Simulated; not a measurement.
# Pt4Al4Ca4, revPBE: a self-consistent calculation at fixed positions

Program: an electronic-structure code (development build), plane waves with its own PAW datasets. The cell is strained, with displaced atoms. It was generated, and needn't be a real material.

## Input

Lengths are in Å, energies in eV and positions fractional. Keys for the starting density, mixing and convergence are left out.

```yaml
crystal:
  lattice:
    - [7.076199, 0.02602, -0.111506]
    - [0.015577, 4.316236, -0.009319]
    - [-0.120782, -0.016861, 7.937111]
  atoms:
    - { symbol: Pt, position: [0.792502, 0.314112, 0.377708] }
    - { symbol: Pt, position: [0.718009, 0.793528, 0.889887] }
    - { symbol: Pt, position: [0.328008, 0.269329, 0.140021] }
    - { symbol: Pt, position: [0.234918, 0.715175, 0.598876] }
    - { symbol: Al, position: [0.193855, 0.250467, 0.487797] }
    - { symbol: Al, position: [0.398181, 0.772957, 0.926595] }
    - { symbol: Al, position: [0.662282, 0.23102, 0.072445] }
    - { symbol: Al, position: [0.847363, 0.742497, 0.565522] }
    - { symbol: Ca, position: [0.519852, 0.719974, 0.327111] }
    - { symbol: Ca, position: [0.059817, 0.349826, 0.817962] }
    - { symbol: Ca, position: [0.995892, 0.736269, 0.20881] }
    - { symbol: Ca, position: [0.549849, 0.323302, 0.678234] }
kpoints:
  mp_grid: { grid: [3, 4, 3], shift: [0.0, 0.0, 0.5] }
magnetization:
  spin_polarized: false
scf:
  occupations: { method: cold, width: 0.037 }
  lower_state_search: "off"
hamiltonian:
  pseudopotentials: { kind: paw }
  xc: revpbe
basis:
  ecutwfc: 420
```

## Result

- Free energy: -59577.8888 eV per cell, -4964.8241 eV per atom (its zero depends on the PAW datasets)
- Energy extrapolated to zero smearing: -59577.8894 eV per cell
- Valence electrons: 124
- k-points at the start of the run: 19
- Spin: not polarised

Electrons near each atom are the smooth valence density's integral over a sphere (radii in Å: Pt 1.40, Al 1.40, Ca 1.40). The spheres may overlap, only waves up to 11 Å⁻¹ are summed, and the values aren't ionic charges.

| Atom | Electrons |
|---|---|
| Pt 1 | 17.16 |
| Pt 2 | 17.17 |
| Pt 3 | 17.01 |
| Pt 4 | 17.26 |
| Al 5 | 2.54 |
| Al 6 | 2.27 |
| Al 7 | 2.36 |
| Al 8 | 2.24 |
| Ca 9 | 8.70 |
| Ca 10 | 8.57 |
| Ca 11 | 8.52 |
| Ca 12 | 8.65 |

Long-wave Fourier components of the smooth valence density, as its integral over the cell times exp(-iG·r), in electrons:

| h k l | d, Å | Re | Im |
|---|---|---|---|
| 0 0 1 | 7.934 | -4.50 | -3.70 |
| 1 0 0 | 7.074 | -6.22 | 2.21 |
| 1 0 -1 | 5.363 | -3.81 | 1.78 |
| 1 0 1 | 5.201 | -1.47 | 3.74 |
| 0 1 0 | 4.316 | -15.7 | 2.35 |
| 0 0 2 | 3.967 | -10.6 | 2.07 |
| 0 1 -1 | 3.798 | 20.9 | -2.05 |
| 0 1 1 | 3.785 | -4.37 | -0.45 |
| 1 1 0 | 3.696 | -2.86 | 5.39 |
| 1 -1 0 | 3.673 | -0.91 | 0.70 |
| 2 0 0 | 3.537 | -20.3 | 0.41 |
| 1 0 -2 | 3.507 | 41.0 | -5.52 |
| 1 0 2 | 3.415 | -42.2 | 5.96 |
| 1 1 -1 | 3.376 | -31.0 | 9.10 |

This state isn't known to be the ground state.
